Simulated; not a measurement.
# PdI2Cs2Br4, PBE: a self-consistent calculation at fixed positions

Program: an electronic-structure code (development build), plane waves with its own PAW datasets. The cell is disordered. It was generated, and needn't be a real material.

## Input

Lengths are in Å, energies in eV and positions fractional. Keys for the starting density, mixing and convergence are left out.

```yaml
crystal:
  lattice:
    - [7.362618, 0.874606, -1.302764]
    - [0.322989, 6.318407, 0.863624]
    - [0.488404, -0.462916, 6.974802]
  atoms:
    - { symbol: Pd, position: [0.049652, 0.003705, 0.99546] }
    - { symbol: I, position: [0.119451, 0.647326, 0.316112] }
    - { symbol: I, position: [0.508644, 0.749964, 0.527271] }
    - { symbol: Cs, position: [0.727566, 0.355002, 0.231497] }
    - { symbol: Cs, position: [0.222045, 0.486298, 0.837281] }
    - { symbol: Br, position: [0.43541, 0.963447, 0.136917] }
    - { symbol: Br, position: [0.038572, 0.987978, 0.569175] }
    - { symbol: Br, position: [0.582, 0.153179, 0.667151] }
    - { symbol: Br, position: [0.753187, 0.776819, 0.875926] }
kpoints:
  mp_grid: { grid: [3, 3, 3], shift: [0.0, 0.0, 0.0] }
magnetization:
  spin_polarized: false
scf:
  occupations: { method: fermi_dirac }
  lower_state_search: "off"
hamiltonian:
  pseudopotentials: { kind: paw }
  xc: pbe
basis:
  ecutwfc: 420
```

## Result

- Free energy: -44476.1130 eV per cell, -4941.7903 eV per atom (its zero depends on the PAW datasets)
- Energy extrapolated to zero smearing: -44475.9902 eV per cell
- Valence electrons: 98
- k-points at the start of the run: 14
- Spin: not polarised

Electrons near each atom are the smooth valence density's integral over a sphere (radii in Å: Pd 1.40, I 1.40, Cs 1.40, Br 1.40). The spheres may overlap, only waves up to 11 Å⁻¹ are summed, and the values aren't ionic charges.

| Atom | Electrons |
|---|---|
| Pd 1 | 16.90 |
| I 2 | 15.04 |
| I 3 | 14.94 |
| Cs 4 | 6.69 |
| Cs 5 | 6.69 |
| Br 6 | 5.99 |
| Br 7 | 5.99 |
| Br 8 | 6.00 |
| Br 9 | 5.99 |

Long-wave Fourier components of the smooth valence density, as its integral over the cell times exp(-iG·r), in electrons:

| h k l | d, Å | Re | Im |
|---|---|---|---|
| 1 0 0 | 7.396 | 7.18 | -9.55 |
| 0 0 1 | 6.935 | -0.47 | -4.43 |
| 0 1 0 | 6.296 | 12.1 | 23.0 |
| 1 0 -1 | 5.403 | 24.2 | 5.94 |
| 1 1 0 | 5.196 | 14.2 | 0.02 |
| 0 1 1 | 4.885 | 17.3 | -4.70 |
| 1 0 1 | 4.773 | 13.9 | -9.22 |
| 1 -1 0 | 4.473 | -2.08 | 4.19 |
| 0 1 -1 | 4.466 | 8.19 | -20.2 |
| 1 1 -1 | 4.183 | 2.83 | 7.14 |
| 1 1 1 | 4.133 | 5.42 | -2.79 |
| 1 -1 -1 | 4.022 | 25.4 | -30.2 |
| 2 0 0 | 3.698 | 19.5 | -25.6 |
| 1 -1 1 | 3.542 | 5.71 | 6.54 |

This state isn't known to be the ground state.
